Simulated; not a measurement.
# Ge2Mn6C2, PBE: a self-consistent calculation at fixed positions

Program: an electronic-structure code (development build), plane waves with its own PAW datasets. The cell is strained, with displaced atoms. It was generated, and needn't be a real material.

## Input

Lengths are in Å, energies in eV and positions fractional. Keys for the starting density, mixing and convergence are left out.

```yaml
crystal:
  lattice:
    - [0.008004, 5.348804, 0.063767]
    - [5.306474, 0.008004, 0.066252]
    - [2.607562, 2.630591, -3.987765]
  atoms:
    - { symbol: Ge, position: [0.732258, 0.200553, 0.499146] }
    - { symbol: Ge, position: [0.276019, 0.783226, 0.473565] }
    - { symbol: Mn, position: [0.723619, 0.184778, 0.990152] }
    - { symbol: Mn, position: [0.179302, 0.294575, 0.002824] }
    - { symbol: Mn, position: [0.303914, 0.832949, 0.96516] }
    - { symbol: Mn, position: [0.824366, 0.70862, 0.994555] }
    - { symbol: C, position: [0.015626, 0.044138, 0.952083] }
    - { symbol: C, position: [0.505046, 0.536854, 0.951834] }
    - { symbol: Mn, position: [0.244655, 0.257612, 0.467067] }
    - { symbol: Mn, position: [0.741723, 0.742203, 0.508279] }
kpoints:
  mp_grid: { grid: [4, 4, 5], shift: [0.5, 0.0, 0.5] }
magnetization:
  spin_polarized: false
scf:
  occupations: { method: fermi_dirac }
  lower_state_search: "off"
hamiltonian:
  pseudopotentials: { kind: paw }
  xc: pbe
basis:
  ecutwfc: 420
```

## Result

- Free energy: -32483.5852 eV per cell, -3248.3585 eV per atom (its zero depends on the PAW datasets)
- Energy extrapolated to zero smearing: -32483.3212 eV per cell
- Valence electrons: 126
- k-points at the start of the run: 40
- Spin: not polarised

Electrons near each atom are the smooth valence density's integral over a sphere (radii in Å: Ge 1.40, Mn 1.40, C 1.06). The spheres may overlap, only waves up to 11 Å⁻¹ are summed, and the values aren't ionic charges.

| Atom | Electrons |
|---|---|
| Ge 1 | 13.30 |
| Ge 2 | 13.17 |
| Mn 3 | 15.40 |
| Mn 4 | 15.35 |
| Mn 5 | 15.31 |
| Mn 6 | 15.03 |
| C 7 | 4.56 |
| C 8 | 4.13 |
| Mn 9 | 14.92 |
| Mn 10 | 15.11 |

Long-wave Fourier components of the smooth valence density, as its integral over the cell times exp(-iG·r), in electrons:

| h k l | d, Å | Re | Im |
|---|---|---|---|
| 1 0 0 | 4.513 | 1.42 | 0.28 |
| 0 1 0 | 4.489 | 9.30 | -0.41 |
| 1 0 1 | 4.415 | 4.51 | -0.78 |
| 0 1 1 | 4.389 | -3.97 | -0.04 |
| 0 0 1 | 4.051 | 7.68 | 1.60 |
| 1 1 1 | 3.771 | 4.14 | 0.74 |
| 1 -1 0 | 3.761 | 2.18 | 4.45 |
| 1 1 0 | 2.809 | -3.45 | -3.59 |
| 1 -1 1 | 2.758 | -1.24 | -2.04 |
| 1 -1 -1 | 2.755 | -2.16 | 0.44 |
| 1 1 2 | 2.714 | -0.29 | 3.30 |
| 2 0 1 | 2.674 | 10.9 | 5.25 |
| 0 2 1 | 2.653 | 10.2 | 3.49 |
| 1 0 -1 | 2.434 | 8.84 | 0.55 |

This state isn't known to be the ground state.
